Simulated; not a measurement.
# CoCl2F2H4Br, r2SCAN: a self-consistent calculation at fixed positions

Program: an electronic-structure code (development build), plane waves with its own PAW datasets. The cell is a crystal's, with a point defect. It was generated, and needn't be a real material.

## Input

Lengths are in Å, energies in eV and positions fractional. Keys for the starting density, mixing and convergence are left out.

```yaml
crystal:
  lattice:
    - [4.155466, 4.788406, 0.10093]
    - [3.926439, -4.59417, 0.166939]
    - [0.397277, 0.040144, -4.162848]
  atoms:
    - { symbol: Co, position: [0.000263, 0.016197, 0.030131] }
    - { symbol: Cl, position: [0.237591, 0.250682, 0.4571] }
    - { symbol: Cl, position: [0.766658, 0.773339, 0.55675] }
    - { symbol: F, position: [0.226015, 0.776704, 0.003109] }
    - { symbol: F, position: [0.757401, 0.25404, 0.992849] }
    - { symbol: H, position: [0.40088, 0.763894, 0.850448] }
    - { symbol: H, position: [0.22034, 0.602334, 0.139846] }
    - { symbol: H, position: [0.6051, 0.206011, 0.137747] }
    - { symbol: H, position: [0.785406, 0.389763, 0.865899] }
    - { symbol: Br, position: [0.869353, 0.428071, 0.345294] }
kpoints:
  mp_grid: { grid: [3, 3, 4], shift: [0.0, 0.0, 0.0] }
magnetization:
  spin_polarized: false
scf:
  occupations: { method: fermi_dirac, width: 0.1454 }
  lower_state_search: "off"
hamiltonian:
  pseudopotentials: { kind: paw }
  xc: r2scan
total_charge: -2
basis:
  ecutwfc: 500
```

## Result

- Free energy: -11754.6081 eV per cell, -1175.4608 eV per atom (its zero depends on the PAW datasets)
- Energy extrapolated to zero smearing: -11754.3923 eV per cell
- Valence electrons: 58
- k-points at the start of the run: 19
- Spin: not polarised

Electrons near each atom are the smooth valence density's integral over a sphere (radii in Å: Co 1.39, Cl 1.28, F 0.96, H 0.66, Br 1.40). The spheres may overlap, only waves up to 11 Å⁻¹ are summed, and the values aren't ionic charges.

| Atom | Electrons |
|---|---|
| Co 1 | 16.14 |
| Cl 2 | 6.26 |
| Cl 3 | 6.31 |
| F 4 | 6.76 |
| F 5 | 7.03 |
| H 6 | 0.58 |
| H 7 | 0.61 |
| H 8 | 0.71 |
| H 9 | 1.06 |
| Br 10 | 6.64 |

Long-wave Fourier components of the smooth valence density, as its integral over the cell times exp(-iG·r), in electrons:

| h k l | d, Å | Re | Im |
|---|---|---|---|
| 1 0 0 | 6.261 | 20.9 | 4.13 |
| 0 1 0 | 5.976 | 11.3 | -4.06 |
| 1 -1 0 | 4.687 | 6.57 | -1.13 |
| 0 0 1 | 4.173 | 15.8 | -5.81 |
| 1 1 0 | 4.032 | 16.4 | -5.29 |
| 1 0 1 | 3.570 | 10.8 | -6.28 |
| 0 1 1 | 3.480 | 10.6 | 0.23 |
| 1 0 -1 | 3.383 | 12.7 | 3.08 |
| 0 1 -1 | 3.366 | 18.7 | -0.51 |
| 1 -1 1 | 3.142 | -5.30 | 0.18 |
| 2 0 0 | 3.130 | -5.82 | 2.29 |
| 1 -1 -1 | 3.092 | -3.41 | -0.14 |
| 1 1 1 | 2.993 | 29.1 | -2.47 |
| 0 2 0 | 2.988 | -3.81 | 2.60 |

This state isn't known to be the ground state.
